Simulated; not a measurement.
# NaBPd3, PBEsol: a self-consistent calculation at fixed positions

Program: an electronic-structure code (development build), plane waves with its own PAW datasets. The cell is a known structure type with other elements put in, at an estimated volume. It was generated, and needn't be a real material.

## Input

Lengths are in Å, energies in eV and positions fractional. Keys for the starting density, mixing and convergence are left out.

```yaml
crystal:
  lattice:
    - [4.107433, 0.0, 0.0]
    - [0.0, 4.107433, 0.0]
    - [0.0, 0.0, 4.107433]
  atoms:
    - { symbol: Na, position: [0.0, 0.0, 0.0] }
    - { symbol: B, position: [0.5, 0.5, 0.5] }
    - { symbol: Pd, position: [0.0, 0.5, 0.5] }
    - { symbol: Pd, position: [0.5, 0.0, 0.5] }
    - { symbol: Pd, position: [0.5, 0.5, 0.0] }
kpoints:
  mp_grid: { grid: [5, 5, 5], shift: [0.0, 0.0, 0.0] }
magnetization:
  spin_polarized: false
scf:
  occupations: { method: gaussian, width: 0.0715 }
  lower_state_search: "off"
hamiltonian:
  pseudopotentials: { kind: paw }
  xc: pbesol
basis:
  ecutwfc: 420
```

## Result

- Free energy: -22349.7617 eV per cell, -4469.9523 eV per atom (its zero depends on the PAW datasets)
- Energy extrapolated to zero smearing: -22349.7607 eV per cell
- Valence electrons: 66
- k-points at the start of the run: 10
- Spin: not polarised

Electrons near each atom are the smooth valence density's integral over a sphere (radii in Å: Na 1.40, B 1.15, Pd 1.40). The spheres may overlap, only waves up to 11 Å⁻¹ are summed, and the values aren't ionic charges.

| Atom | Electrons |
|---|---|
| Na 1 | 8.58 |
| B 2 | 3.50 |
| Pd 3 | 17.53 |
| Pd 4 | 17.53 |
| Pd 5 | 17.53 |

Long-wave Fourier components of the smooth valence density, as its integral over the cell times exp(-iG·r), in electrons:

| h k l | d, Å | Re | Im |
|---|---|---|---|
| 0 0 1 | 4.107 | -8.54 | 0.00 |
| 0 1 0 | 4.107 | -8.54 | 0.00 |
| 1 0 0 | 4.107 | -8.54 | 0.00 |
| 0 1 1 | 2.904 | -3.49 | 0.00 |
| 0 1 -1 | 2.904 | -3.49 | 0.00 |
| 1 0 1 | 2.904 | -3.49 | 0.00 |
| 1 0 -1 | 2.904 | -3.49 | 0.00 |
| 1 1 0 | 2.904 | -3.49 | 0.00 |
| 1 -1 0 | 2.904 | -3.49 | 0.00 |
| 1 1 1 | 2.371 | 32.8 | 0.00 |
| 1 1 -1 | 2.371 | 32.8 | 0.00 |
| 1 -1 1 | 2.371 | 32.8 | 0.00 |
| 1 -1 -1 | 2.371 | 32.8 | 0.00 |
| 0 0 2 | 2.054 | 28.9 | 0.00 |

This state isn't known to be the ground state.
